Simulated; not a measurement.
# SbCs2F6Mo, r2SCAN +U: a self-consistent calculation at fixed positions

Program: an electronic-structure code (development build), plane waves with its own PAW datasets. The cell is a known structure type with other elements put in, at an estimated volume. It was generated, and needn't be a real material.

## Input

Lengths are in Å, energies in eV and positions fractional. Keys for the starting density, mixing and convergence are left out.

```yaml
crystal:
  lattice:
    - [0.0, 4.624494, 4.624494]
    - [4.624494, 0.0, 4.624494]
    - [4.624494, 4.624494, 0.0]
  atoms:
    - { symbol: Sb, position: [0.5, 0.5, 0.5] }
    - { symbol: Cs, position: [0.25, 0.25, 0.25] }
    - { symbol: Cs, position: [0.75, 0.75, 0.75] }
    - { symbol: F, position: [0.782, 0.218, 0.218] }
    - { symbol: F, position: [0.218, 0.782, 0.218] }
    - { symbol: F, position: [0.218, 0.782, 0.782] }
    - { symbol: F, position: [0.782, 0.218, 0.782] }
    - { symbol: F, position: [0.218, 0.218, 0.782] }
    - { symbol: F, position: [0.782, 0.782, 0.218] }
    - { symbol: Mo, position: [0.0, 0.0, 0.0], spin: 2.0 }
kpoints:
  mp_grid: { grid: [4, 4, 4], shift: [0.0, 0.0, 0.0] }
magnetization:
  spin_polarized: true
scf:
  occupations: { method: fermi_dirac }
hamiltonian:
  pseudopotentials: { kind: paw }
  xc: r2scan
  hubbard:
    projectors: all-electron-ortho-atomic
    sites: [{ species: Mo, l: d, u_eff: 1.79 }]
    double_counting: amf
basis:
  ecutwfc: 500
```

## Result

- Free energy: -27703.1687 eV per cell, -2770.3169 eV per atom (its zero depends on the PAW datasets)
- Energy extrapolated to zero smearing: -27703.0960 eV per cell
- Valence electrons: 89
- k-points at the start of the run: 8
- Spin: collinear
- Total spin moment of the cell: about 5.0 μB

Electrons near each atom are the smooth valence density's integral over a sphere (radii in Å: Sb 1.40, Cs 1.40, F 0.96, Mo 1.40). The spheres may overlap, only waves up to 11 Å⁻¹ are summed, and the values aren't ionic charges. The spin moments are the program's own, from other spheres that don't overlap.

| Atom | Electrons | Spin moment, μB |
|---|---|---|
| Sb 1 | 12.80 | 0.66 |
| Cs 2 | 6.68 | 0.02 |
| Cs 3 | 6.68 | 0.02 |
| F 4 | 6.75 | 0.08 |
| F 5 | 6.75 | 0.08 |
| F 6 | 6.75 | 0.08 |
| F 7 | 6.75 | 0.08 |
| F 8 | 6.75 | 0.08 |
| F 9 | 6.75 | 0.08 |
| Mo 10 | 12.95 | 1.61 |

Eigenvalues of the Hubbard occupation matrices (spin up; spin down):

- Mo 10 4d: 0.26 0.26 0.95 0.95 0.95; 0.12 0.12 0.12 0.23 0.23

Long-wave Fourier components of the smooth valence density, as its integral over the cell times exp(-iG·r), in electrons:

| h k l | d, Å | Re | Im |
|---|---|---|---|
| 0 0 1 | 5.340 | 6.77 | 0.00 |
| 0 1 0 | 5.340 | 6.77 | 0.00 |
| 1 0 0 | 5.340 | 6.77 | 0.00 |
| 1 1 1 | 5.340 | 6.77 | 0.00 |
| 0 1 1 | 4.625 | 24.9 | 0.00 |
| 1 0 1 | 4.625 | 24.9 | 0.00 |
| 1 1 0 | 4.625 | 24.9 | 0.00 |
| 0 1 -1 | 3.270 | 15.0 | 0.00 |
| 1 0 -1 | 3.270 | 15.0 | 0.00 |
| 1 1 2 | 3.270 | 15.0 | 0.00 |
| 1 2 1 | 3.270 | 15.0 | 0.00 |
| 1 -1 0 | 3.270 | 15.0 | 0.00 |
| 2 1 1 | 3.270 | 15.0 | 0.00 |
| 0 1 2 | 2.789 | -3.00 | 0.00 |

This state isn't known to be the ground state.
